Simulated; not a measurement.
# F12Pd2Ni2, r2SCAN: a self-consistent calculation at fixed positions

Program: an electronic-structure code (development build), plane waves with its own PAW datasets. The cell is a known structure type with other elements put in, at an estimated volume. It was generated, and needn't be a real material.

## Input

Lengths are in Å, energies in eV and positions fractional. Keys for the starting density, mixing and convergence are left out.

```yaml
crystal:
  lattice:
    - [2.323155, 4.203169, 0.0]
    - [-4.838703, 0.0, 0.0]
    - [-2.183013, -1.230271, 9.277526]
  atoms:
    - { symbol: F, position: [0.3599, 0.9432, 0.1337] }
    - { symbol: F, position: [0.6401, 0.0568, 0.8663] }
    - { symbol: F, position: [0.0299, 0.4812, 0.364] }
    - { symbol: F, position: [0.9701, 0.5188, 0.636] }
    - { symbol: Pd, position: [0.5, 0.5, 0.5] }
    - { symbol: F, position: [0.7533, 0.8751, 0.3644] }
    - { symbol: F, position: [0.2467, 0.1249, 0.6356] }
    - { symbol: Pd, position: [0.0, 0.0, 0.0] }
    - { symbol: F, position: [0.427, 0.178, 0.3679] }
    - { symbol: F, position: [0.573, 0.822, 0.6321] }
    - { symbol: F, position: [0.9785, 0.2632, 0.1323] }
    - { symbol: F, position: [0.0215, 0.7368, 0.8677] }
    - { symbol: F, position: [0.6546, 0.5465, 0.1375] }
    - { symbol: F, position: [0.3454, 0.4535, 0.8625] }
    - { symbol: Ni, position: [0.70029, 0.21634, 0.25005] }
    - { symbol: Ni, position: [0.29971, 0.78366, 0.74995] }
kpoints:
  mp_grid: { grid: [4, 4, 2], shift: [0.5, 0.5, 0.5] }
magnetization:
  spin_polarized: false
scf:
  occupations: { method: fermi_dirac, width: 0.0143 }
  lower_state_search: "off"
hamiltonian:
  pseudopotentials: { kind: paw }
  xc: r2scan
basis:
  ecutwfc: 500
```

## Result

- Free energy: -35369.8945 eV per cell, -2210.6184 eV per atom (its zero depends on the PAW datasets)
- Energy extrapolated to zero smearing: -35369.8925 eV per cell
- Valence electrons: 156
- k-points at the start of the run: 16
- Spin: not polarised

Electrons near each atom are the smooth valence density's integral over a sphere (radii in Å: F 0.96, Pd 1.40, Ni 1.38). The spheres may overlap, only waves up to 11 Å⁻¹ are summed, and the values aren't ionic charges.

| Atom | Electrons |
|---|---|
| F 1 | 6.71 |
| F 2 | 6.71 |
| F 3 | 6.68 |
| F 4 | 6.68 |
| Pd 5 | 17.06 |
| F 6 | 6.71 |
| F 7 | 6.71 |
| Pd 8 | 17.09 |
| F 9 | 6.69 |
| F 10 | 6.69 |
| F 11 | 6.70 |
| F 12 | 6.70 |
| F 13 | 6.69 |
| F 14 | 6.69 |
| Ni 15 | 19.06 |
| Ni 16 | 19.06 |

Long-wave Fourier components of the smooth valence density, as the integral over the cell of the density times exp(-iG·r), in electrons:

| h k l | d, Å | Re | Im |
|---|---|---|---|
| 0 0 2 | 4.639 | -11.0 | 0.00 |
| 0 1 0 | 4.193 | 6.67 | 0.00 |
| 1 0 0 | 4.167 | -10.4 | 0.00 |
| 1 -1 -1 | 4.088 | 3.67 | 0.00 |
| 0 1 1 | 4.040 | -9.52 | 0.00 |
| 1 -1 0 | 4.008 | -8.73 | 0.00 |
| 1 0 -1 | 4.003 | -8.58 | 0.00 |
| 0 1 -1 | 3.634 | 57.4 | 0.00 |
| 1 0 1 | 3.627 | 55.9 | 0.00 |
| 1 -1 -2 | 3.521 | 55.4 | 0.00 |
| 1 -1 1 | 3.373 | -4.91 | 0.00 |
| 0 1 2 | 3.354 | -5.62 | 0.00 |
| 1 0 -2 | 3.325 | 10.6 | 0.00 |
| 0 0 3 | 3.092 | 0.05 | 0.00 |

This state isn't known to be the ground state. Spin polarisation was switched off, and a magnetic state may lie much lower.
